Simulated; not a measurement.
# Ge8Li4Ca4, a composed functional: a self-consistent calculation at fixed positions

Program: an electronic-structure code (development build), plane waves with its own PAW datasets. The cell is a known structure type with other elements put in, at an estimated volume, with no exact symmetry. It was generated, and needn't be a real material.

## Input

Lengths are in Å, energies in eV and positions fractional. Keys for the starting density, mixing and convergence are left out.

```yaml
crystal:
  lattice:
    - [8.04985379, 0.1530908, 0.15009983]
    - [0.07455294, 4.03303074, 0.04504934]
    - [0.2003189, 0.12345623, 11.03161615]
  atoms:
    - { symbol: Ge, position: [0.645985, 0.308811, 0.676964] }
    - { symbol: Ge, position: [0.864422, 0.756188, 0.149147] }
    - { symbol: Ge, position: [0.129273, 0.217771, 0.845279] }
    - { symbol: Ge, position: [0.346046, 0.77347, 0.324275] }
    - { symbol: Li, position: [0.988435, 0.207197, 0.614991] }
    - { symbol: Li, position: [0.495607, 0.735034, 0.104229] }
    - { symbol: Li, position: [0.523432, 0.234671, 0.866125] }
    - { symbol: Li, position: [0.995814, 0.735315, 0.368039] }
    - { symbol: Ge, position: [0.239722, 0.273925, 0.432725] }
    - { symbol: Ge, position: [0.261422, 0.653561, 0.931223] }
    - { symbol: Ge, position: [0.74261, 0.231207, 0.052094] }
    - { symbol: Ge, position: [0.760632, 0.752227, 0.569129] }
    - { symbol: Ca, position: [0.097176, 0.266756, 0.136379] }
    - { symbol: Ca, position: [0.378859, 0.769724, 0.617044] }
    - { symbol: Ca, position: [0.642791, 0.206565, 0.343537] }
    - { symbol: Ca, position: [0.866768, 0.748059, 0.853851] }
kpoints:
  mp_grid: { grid: [3, 5, 2], shift: [0.5, 0.5, 0.5] }
magnetization:
  spin_polarized: false
scf:
  occupations: { method: gaussian, width: 0.0415 }
  lower_state_search: "off"
hamiltonian:
  pseudopotentials: { kind: paw }
  xc: { exchange: { rpbe: 0.78, b88: 0.22 }, correlation: lyp }
basis:
  ecutwfc: 420
```

## Result

- Free energy: -42530.5874 eV per cell, -2658.1617 eV per atom (its zero depends on the PAW datasets)
- Energy extrapolated to zero smearing: -42530.5864 eV per cell
- Valence electrons: 164
- k-points at the start of the run: 15
- Spin: not polarised

Electrons near each atom are the smooth valence density's integral over a sphere (radii in Å: Ge 1.40, Li 1.40, Ca 1.40). The spheres may overlap, only waves up to 11 Å⁻¹ are summed, and the values aren't ionic charges.

| Atom | Electrons |
|---|---|
| Ge 1 | 13.10 |
| Ge 2 | 13.14 |
| Ge 3 | 13.06 |
| Ge 4 | 13.02 |
| Li 5 | 2.59 |
| Li 6 | 2.58 |
| Li 7 | 2.77 |
| Li 8 | 2.64 |
| Ge 9 | 13.00 |
| Ge 10 | 13.00 |
| Ge 11 | 13.05 |
| Ge 12 | 13.02 |
| Ca 13 | 8.55 |
| Ca 14 | 8.44 |
| Ca 15 | 8.38 |
| Ca 16 | 8.47 |

Long-wave Fourier components of the smooth valence density, as its integral over the cell times exp(-iG·r), in electrons:

| h k l | d, Å | Re | Im |
|---|---|---|---|
| 0 0 1 | 11.024 | 3.85 | 0.81 |
| 1 0 0 | 8.042 | 3.74 | 2.91 |
| 1 0 1 | 6.612 | 18.0 | 1.43 |
| 1 0 -1 | 6.388 | 25.6 | 3.74 |
| 0 0 2 | 5.512 | 5.87 | 0.77 |
| 1 0 2 | 4.625 | 47.1 | -1.67 |
| 1 0 -2 | 4.472 | -42.9 | -1.51 |
| 0 1 0 | 4.030 | -4.11 | -0.63 |
| 2 0 0 | 4.021 | -44.2 | 0.68 |
| 2 0 1 | 3.822 | 17.8 | -1.56 |
| 0 1 1 | 3.812 | 3.24 | -8.92 |
| 0 1 -1 | 3.759 | -9.35 | 2.08 |
| 2 0 -1 | 3.734 | -11.5 | -0.92 |
| 0 0 3 | 3.675 | 2.23 | 2.85 |

This state isn't known to be the ground state.
